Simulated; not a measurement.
# Ba4Cl8, r2SCAN: a self-consistent calculation at fixed positions

Program: an electronic-structure code (development build), plane waves with its own PAW datasets. The cell is a slab in vacuum. It was generated, and needn't be a real material.

## Input

Lengths are in Å, energies in eV and positions fractional. Keys for the starting density, mixing and convergence are left out.

```yaml
crystal:
  lattice:
    - [8.231284, 0.0, 0.0]
    - [0.127368, -9.472401, 0.0]
    - [0.0, 0.0, 14.015955]
  atoms:
    - { symbol: Ba, position: [0.248445, 0.115496, 0.083908] }
    - { symbol: Ba, position: [0.244917, 0.619122, 0.260251] }
    - { symbol: Ba, position: [0.741178, 0.384452, 0.086568] }
    - { symbol: Ba, position: [0.755279, 0.88403, 0.252635] }
    - { symbol: Cl, position: [0.14673, 0.429106, 0.084799] }
    - { symbol: Cl, position: [0.353818, 0.926893, 0.259547] }
    - { symbol: Cl, position: [0.644406, 0.075137, 0.088794] }
    - { symbol: Cl, position: [0.856659, 0.573116, 0.25691] }
    - { symbol: Cl, position: [0.021805, 0.830613, 0.083258] }
    - { symbol: Cl, position: [0.463678, 0.330892, 0.263938] }
    - { symbol: Cl, position: [0.537452, 0.667946, 0.085733] }
    - { symbol: Cl, position: [0.9666, 0.166325, 0.25533] }
kpoints:
  mp_grid: { grid: [3, 2, 1], shift: [0.0, 0.0, 0.0] }
magnetization:
  spin_polarized: false
scf:
  occupations: { method: fermi_dirac }
  lower_state_search: "off"
hamiltonian:
  pseudopotentials: { kind: paw }
  xc: r2scan
basis:
  ecutwfc: 500
```

## Result

- Free energy: -32556.2165 eV per cell, -2713.0180 eV per atom (its zero depends on the PAW datasets)
- Energy extrapolated to zero smearing: -32556.2165 eV per cell
- Valence electrons: 96
- k-points at the start of the run: 4
- Spin: not polarised

Electrons near each atom are the smooth valence density's integral over a sphere (radii in Å: Ba 1.40, Cl 1.28). The spheres may overlap, only waves up to 11 Å⁻¹ are summed, and the values aren't ionic charges.

| Atom | Electrons |
|---|---|
| Ba 1 | 7.26 |
| Ba 2 | 7.26 |
| Ba 3 | 7.27 |
| Ba 4 | 7.27 |
| Cl 5 | 6.22 |
| Cl 6 | 6.22 |
| Cl 7 | 6.24 |
| Cl 8 | 6.23 |
| Cl 9 | 6.19 |
| Cl 10 | 6.18 |
| Cl 11 | 6.19 |
| Cl 12 | 6.19 |

Long-wave Fourier components of the smooth valence density, as the integral over the cell of the density times exp(-iG·r), in electrons:

| h k l | d, Å | Re | Im |
|---|---|---|---|
| 0 0 1 | 14.016 | 37.4 | -69.8 |
| 0 1 0 | 9.472 | 0.07 | 0.21 |
| 1 0 0 | 8.230 | 0.32 | 0.39 |
| 0 1 1 | 7.848 | 2.46 | -3.87 |
| 0 1 -1 | 7.848 | -2.02 | -3.55 |
| 1 0 1 | 7.097 | 0.60 | 0.57 |
| 1 0 -1 | 7.097 | -0.11 | 1.17 |
| 0 0 2 | 7.008 | -21.3 | -32.1 |
| 1 1 0 | 6.255 | -1.63 | 0.99 |
| 1 -1 0 | 6.172 | -0.78 | -0.70 |
| 1 1 1 | 5.712 | 1.02 | -0.89 |
| 1 1 -1 | 5.712 | -2.86 | -3.15 |
| 1 -1 1 | 5.649 | 1.13 | -1.35 |
| 1 -1 -1 | 5.649 | -0.53 | -3.18 |

This state isn't known to be the ground state.
